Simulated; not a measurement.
# ClCd, a composed functional: a self-consistent calculation at fixed positions

Program: an electronic-structure code (development build), plane waves with its own PAW datasets. The cell is a known structure type with other elements put in, then strained and with its atoms displaced. It was generated, and needn't be a real material.

## Input

Lengths are in Å, energies in eV and positions fractional. Keys for the starting density, mixing and convergence are left out.

```yaml
crystal:
  lattice:
    - [3.510592, -0.048368, -0.05204]
    - [-0.048368, 3.363941, -0.040192]
    - [-0.05204, -0.040192, 3.663193]
  atoms:
    - { symbol: Cl, position: [0.52436, 0.49688, 0.497769] }
    - { symbol: Cd, position: [0.002892, 0.99705, 0.973259] }
kpoints:
  mp_grid: { grid: [5, 5, 5], shift: [0.5, 0.0, 0.0] }
magnetization:
  spin_polarized: false
scf:
  occupations: { method: fermi_dirac }
  lower_state_search: "off"
hamiltonian:
  pseudopotentials: { kind: paw }
  xc:
    exchange: { pbe: { weight: 1.0, kappa: 1.055, mu: 0.1572 } }
    correlation: pbesol
basis:
  ecutwfc: 420
```

## Result

- Free energy: -9284.9928 eV per cell, -4642.4964 eV per atom (its zero depends on the PAW datasets)
- Energy extrapolated to zero smearing: -9284.9707 eV per cell
- Valence electrons: 27
- k-points at the start of the run: 63
- Spin: not polarised

Electrons near each atom are the smooth valence density's integral over a sphere (radii in Å: Cl 1.28, Cd 1.40). The spheres may overlap, only waves up to 11 Å⁻¹ are summed, and the values aren't ionic charges.

| Atom | Electrons |
|---|---|
| Cl 1 | 6.15 |
| Cd 2 | 18.55 |

Long-wave Fourier components of the smooth valence density, as its integral over the cell times exp(-iG·r), in electrons:

| h k l | d, Å | Re | Im |
|---|---|---|---|
| 0 0 1 | 3.661 | 10.4 | 2.45 |
| 1 0 0 | 3.508 | 10.6 | 0.37 |
| 0 1 0 | 3.362 | 10.4 | 0.19 |
| 1 0 -1 | 2.571 | 14.4 | -2.67 |
| 0 1 -1 | 2.506 | 14.2 | -1.73 |
| 1 0 1 | 2.497 | 14.1 | 1.38 |
| 1 -1 0 | 2.463 | 14.0 | -0.85 |
| 0 1 1 | 2.448 | 13.7 | 2.21 |
| 1 1 0 | 2.393 | 13.5 | -0.31 |
| 1 -1 -1 | 2.047 | 7.92 | -1.67 |
| 1 -1 1 | 2.040 | 8.01 | 1.48 |
| 1 1 -1 | 2.038 | 7.94 | -1.37 |
| 1 1 1 | 1.970 | 7.71 | 1.69 |
| 0 0 2 | 1.831 | 8.74 | 2.74 |

This state isn't known to be the ground state.
